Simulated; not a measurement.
# Cu4Zn2Sn2S8, PBE: a self-consistent calculation at fixed positions

Program: an electronic-structure code (development build), plane waves with its own PAW datasets. The cell is a slab in vacuum. It was generated, and needn't be a real material.

## Input

Lengths are in Å, energies in eV and positions fractional. Keys for the starting density, mixing and convergence are left out.

```yaml
crystal:
  lattice:
    - [5.357806, 0.0, 0.0]
    - [2.715291, -6.05717, 0.0]
    - [0.0, 0.0, 26.89350196]
  atoms:
    - { symbol: Cu, position: [0.008345, 0.035345, 0.32999368] }
    - { symbol: Cu, position: [0.735928, 0.444185, 0.50330266] }
    - { symbol: Cu, position: [0.680436, 0.62671, 0.37152469] }
    - { symbol: Cu, position: [0.508413, 0.973509, 0.54616191] }
    - { symbol: Zn, position: [0.074549, 0.838501, 0.45328] }
    - { symbol: Zn, position: [0.885762, 0.210214, 0.64517956] }
    - { symbol: Sn, position: [0.370787, 0.19296, 0.4065333] }
    - { symbol: Sn, position: [0.13752, 0.635439, 0.60046906] }
    - { symbol: S, position: [0.164863, 0.107273, 0.49004498] }
    - { symbol: S, position: [0.955806, 0.523499, 0.67000632] }
    - { symbol: S, position: [0.114164, 0.323876, 0.34720818] }
    - { symbol: S, position: [0.851998, 0.703303, 0.53051483] }
    - { symbol: S, position: [0.814926, 0.901721, 0.40091419] }
    - { symbol: S, position: [0.575483, 0.320543, 0.57420882] }
    - { symbol: S, position: [0.511232, 0.475276, 0.4283193] }
    - { symbol: S, position: [0.306882, 0.908211, 0.6223037] }
kpoints:
  mp_grid: { grid: [4, 3, 1], shift: [0.0, 0.5, 0.0] }
magnetization:
  spin_polarized: false
scf:
  occupations: { method: fermi_dirac }
hamiltonian:
  pseudopotentials: { kind: paw }
  xc: pbe
basis:
  ecutwfc: 420
```

## Result

- Free energy: -52403.8991 eV per cell, -3275.2437 eV per atom (its zero depends on the PAW datasets)
- Energy extrapolated to zero smearing: -52403.8642 eV per cell
- Valence electrons: 176
- k-points at the start of the run: 7
- Spin: not polarised

Electrons near each atom are the smooth valence density's integral over a sphere (radii in Å: Cu 1.40, Zn 1.40, Sn 1.40, S 1.32). The spheres may overlap, only waves up to 11 Å⁻¹ are summed, and the values aren't ionic charges.

| Atom | Electrons |
|---|---|
| Cu 1 | 18.24 |
| Cu 2 | 18.68 |
| Cu 3 | 18.48 |
| Cu 4 | 18.88 |
| Zn 5 | 11.79 |
| Zn 6 | 11.10 |
| Sn 7 | 12.70 |
| Sn 8 | 12.40 |
| S 9 | 5.36 |
| S 10 | 5.29 |
| S 11 | 5.67 |
| S 12 | 5.71 |
| S 13 | 5.78 |
| S 14 | 5.34 |
| S 15 | 5.48 |
| S 16 | 5.31 |

Long-wave Fourier components of the smooth valence density, as its integral over the cell times exp(-iG·r), in electrons:

| h k l | d, Å | Re | Im |
|---|---|---|---|
| 0 0 1 | 26.893 | -138 | -16.0 |
| 0 0 2 | 13.447 | 54.7 | 16.8 |
| 0 0 3 | 8.964 | 15.6 | -1.46 |
| 0 0 4 | 6.723 | -33.5 | -16.6 |
| 0 1 0 | 6.057 | 6.62 | 0.41 |
| 0 1 1 | 5.909 | -2.30 | -12.1 |
| 0 1 -1 | 5.909 | -3.22 | 6.34 |
| 0 1 2 | 5.523 | -4.92 | 12.2 |
| 0 1 -2 | 5.523 | -3.60 | 1.13 |
| 0 0 5 | 5.379 | 8.52 | 23.1 |
| 0 1 3 | 5.019 | 5.39 | 2.68 |
| 0 1 -3 | 5.019 | 6.75 | -13.4 |
| 1 1 0 | 4.911 | 3.79 | -25.3 |
| 1 0 0 | 4.889 | 11.9 | 18.2 |

This state isn't known to be the ground state.
